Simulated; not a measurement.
# GaHf, a composed functional: a self-consistent calculation at fixed positions

Program: an electronic-structure code (development build), plane waves with its own PAW datasets. The cell is a known structure type with other elements put in, then strained and with its atoms displaced. It was generated, and needn't be a real material.

## Input

Lengths are in Å, energies in eV and positions fractional. Keys for the starting density, mixing and convergence are left out.

```yaml
crystal:
  lattice:
    - [-0.048546, 2.675378, 2.722135]
    - [2.666966, -0.026142, 2.699731]
    - [2.629146, 2.615155, 0.011678]
  atoms:
    - { symbol: Ga, position: [0.001992, 0.958732, 0.002732] }
    - { symbol: Hf, position: [0.434235, 0.571065, 0.471378] }
kpoints:
  mp_grid: { grid: [3, 4, 4], shift: [0, 0, 0] }
magnetization:
  spin_polarized: false
scf:
  occupations: { method: fermi_dirac }
hamiltonian:
  pseudopotentials: { kind: paw }
  xc: { exchange: pbe, correlation: pbe, exx: { coeff: 0.273 } }
basis:
  ecutwfc: 420
```

## Result

The hybrid ran on the mesh above. Its free energy and density were then corrected to a 6×6×6 mesh, by adding the change that a PBE run showed between the two meshes.

- Free energy: -19502.1381 eV per cell, -9751.0691 eV per atom (its zero depends on the PAW datasets)
- Valence electrons: 39
- k-points at the start of the run: 26
- Spin: not polarised

Electrons near each atom are the smooth valence density's integral over a sphere (radii in Å: Ga 1.40, Hf 1.40). The spheres may overlap, only waves up to 11 Å⁻¹ are summed, and the values aren't ionic charges.

| Atom | Electrons |
|---|---|
| Ga 1 | 12.63 |
| Hf 2 | 24.00 |

Long-wave Fourier components of the smooth valence density, as its integral over the cell times exp(-iG·r), in electrons:

| h k l | d, Å | Re | Im |
|---|---|---|---|
| 1 0 0 | 3.143 | -7.00 | -7.32 |
| 0 1 0 | 3.109 | -7.00 | 10.1 |
| 1 1 1 | 3.068 | -8.37 | -0.46 |
| 0 0 1 | 3.050 | -8.01 | -3.30 |
| 1 1 0 | 2.705 | 24.4 | 1.57 |
| 0 1 1 | 2.671 | 23.5 | -2.12 |
| 1 0 1 | 2.657 | 21.6 | 8.55 |
| 1 -1 0 | 1.915 | 13.9 | 6.93 |
| 2 1 1 | 1.908 | 16.2 | 7.53 |
| 1 0 -1 | 1.904 | 17.8 | 2.67 |
| 1 2 1 | 1.897 | 16.7 | -0.25 |
| 0 1 -1 | 1.884 | 15.5 | -4.82 |
| 1 1 2 | 1.854 | 16.8 | 4.91 |
| 2 1 0 | 1.639 | -2.94 | -2.12 |

This state isn't known to be the ground state.
